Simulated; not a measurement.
# Hf2Ti2O6, HSE06: a self-consistent calculation at fixed positions

Program: an electronic-structure code (development build), plane waves with its own PAW datasets. The cell is a known structure type with other elements put in, at an estimated volume. It was generated, and needn't be a real material.

## Input

Lengths are in Å, energies in eV and positions fractional. Keys for the starting density, mixing and convergence are left out.

```yaml
crystal:
  lattice:
    - [2.459115, -1.713589, -4.388131]
    - [0.0, 2.997262, -4.388131]
    - [3.282665, 1.713589, 4.388131]
  atoms:
    - { symbol: Hf, position: [0.353, 0.353, 0.059] }
    - { symbol: Hf, position: [0.647, 0.647, 0.941] }
    - { symbol: Ti, position: [0.142, 0.142, 0.426] }
    - { symbol: Ti, position: [0.858, 0.858, 0.574] }
    - { symbol: O, position: [0.555, 0.945, 0.75] }
    - { symbol: O, position: [0.25, 0.555, 0.75] }
    - { symbol: O, position: [0.945, 0.25, 0.75] }
    - { symbol: O, position: [0.445, 0.055, 0.25] }
    - { symbol: O, position: [0.75, 0.445, 0.25] }
    - { symbol: O, position: [0.055, 0.75, 0.25] }
kpoints:
  mp_grid: { grid: [3, 3, 2], shift: [0, 0, 0] }
magnetization:
  spin_polarized: false
scf:
  occupations: { method: gaussian, width: 0.0178 }
hamiltonian:
  pseudopotentials: { kind: paw }
  xc: hse06
basis:
  ecutwfc: 420
```

## Result

The hybrid ran on the mesh above. Its free energy and density were then corrected to a 4×4×4 mesh, by adding the change that a PBE run showed between the two meshes.

- Free energy: -39857.8418 eV per cell, -3985.7842 eV per atom (its zero depends on the PAW datasets)
- Valence electrons: 112
- k-points at the start of the run: 10
- Spin: not polarised

Electrons near each atom are the smooth valence density's integral over a sphere (radii in Å: Hf 1.40, Ti 1.40, O 0.95). The spheres may overlap, only waves up to 11 Å⁻¹ are summed, and the values aren't ionic charges.

| Atom | Electrons |
|---|---|
| Hf 1 | 24.33 |
| Hf 2 | 24.33 |
| Ti 3 | 11.16 |
| Ti 4 | 11.16 |
| O 5 | 5.81 |
| O 6 | 5.81 |
| O 7 | 5.81 |
| O 8 | 5.81 |
| O 9 | 5.81 |
| O 10 | 5.81 |

Long-wave Fourier components of the smooth valence density, as its integral over the cell times exp(-iG·r), in electrons:

| h k l | d, Å | Re | Im |
|---|---|---|---|
| 0 0 1 | 4.853 | 23.4 | 0.00 |
| 1 0 0 | 4.388 | -13.7 | 0.00 |
| 1 1 -1 | 4.388 | -13.7 | 0.00 |
| 0 1 0 | 4.388 | -13.7 | 0.00 |
| 1 0 -1 | 3.890 | -17.9 | 0.00 |
| 1 1 0 | 3.890 | -17.9 | 0.00 |
| 0 1 -1 | 3.890 | -17.9 | 0.00 |
| 0 1 1 | 2.855 | -38.3 | 0.00 |
| 1 0 1 | 2.855 | -38.3 | 0.00 |
| 1 1 -2 | 2.855 | -38.4 | 0.00 |
| 2 1 -1 | 2.657 | 33.1 | 0.00 |
| 1 -1 0 | 2.657 | 33.1 | 0.00 |
| 1 2 -1 | 2.657 | 33.1 | 0.00 |
| 1 0 -2 | 2.461 | -0.16 | 0.00 |

This state isn't known to be the ground state.
